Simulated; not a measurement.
# Cl6In2S, a composed functional: a self-consistent calculation at fixed positions

Program: an electronic-structure code (development build), plane waves with its own PAW datasets. The cell is a crystal's, with a point defect. It was generated, and needn't be a real material.

## Input

Lengths are in Å, energies in eV and positions fractional. Keys for the starting density, mixing and convergence are left out.

```yaml
crystal:
  lattice:
    - [-0.099155, 4.961243, 4.925101]
    - [4.83178, -0.055536, 4.881483]
    - [4.873718, 4.959562, -0.097474]
  atoms:
    - { symbol: Cl, position: [0.996235, 0.00241, 0.010354] }
    - { symbol: In, position: [0.272076, 0.264146, 0.218259] }
    - { symbol: In, position: [0.778421, 0.725906, 0.750769] }
    - { symbol: Cl, position: [0.765853, 0.255393, 0.222262] }
    - { symbol: Cl, position: [0.256958, 0.746304, 0.241416] }
    - { symbol: Cl, position: [0.234219, 0.748292, 0.767304] }
    - { symbol: Cl, position: [0.744387, 0.260362, 0.747264] }
    - { symbol: S, position: [0.236805, 0.243437, 0.778862] }
    - { symbol: Cl, position: [0.742906, 0.765868, 0.264271] }
kpoints:
  mp_grid: { grid: [3, 3, 3], shift: [0.5, 0.0, 0.5] }
magnetization:
  spin_polarized: false
scf:
  occupations: { method: fermi_dirac }
  lower_state_search: "off"
hamiltonian:
  pseudopotentials: { kind: paw }
  xc: { exchange: { b88: 0.22, rpw86: 0.78 }, correlation: lyp }
basis:
  ecutwfc: 420
```

## Result

- Free energy: -18750.3702 eV per cell, -2083.3745 eV per atom (its zero depends on the PAW datasets)
- Energy extrapolated to zero smearing: -18750.2769 eV per cell
- Valence electrons: 74
- k-points at the start of the run: 14
- Spin: not polarised

Electrons near each atom are the smooth valence density's integral over a sphere (radii in Å: Cl 1.28, In 1.40, S 1.32). The spheres may overlap, only waves up to 11 Å⁻¹ are summed, and the values aren't ionic charges.

| Atom | Electrons |
|---|---|
| Cl 1 | 6.07 |
| In 2 | 11.16 |
| In 3 | 11.17 |
| Cl 4 | 6.10 |
| Cl 5 | 6.09 |
| Cl 6 | 6.08 |
| Cl 7 | 6.08 |
| S 8 | 4.96 |
| Cl 9 | 6.11 |

Long-wave Fourier components of the smooth valence density, as the integral over the cell of the density times exp(-iG·r), in electrons:

| h k l | d, Å | Re | Im |
|---|---|---|---|
| 1 0 0 | 5.769 | 6.79 | 1.14 |
| 0 0 1 | 5.765 | 9.87 | -1.16 |
| 0 1 0 | 5.699 | 2.97 | 0.93 |
| 1 1 1 | 5.615 | 6.48 | 0.78 |
| 1 0 1 | 4.988 | -5.35 | 0.36 |
| 1 1 0 | 4.950 | -3.20 | 1.94 |
| 0 1 1 | 4.901 | -5.26 | -4.68 |
| 1 0 -1 | 3.534 | 13.2 | -5.45 |
| 0 1 -1 | 3.533 | 12.8 | -1.49 |
| 1 -1 0 | 3.516 | 10.8 | -2.49 |
| 2 1 1 | 3.494 | 12.9 | -2.85 |
| 1 1 2 | 3.475 | 11.0 | -1.89 |
| 1 2 1 | 3.434 | 13.2 | 0.60 |
| 1 1 -1 | 3.014 | 1.57 | -0.24 |

This state isn't known to be the ground state.
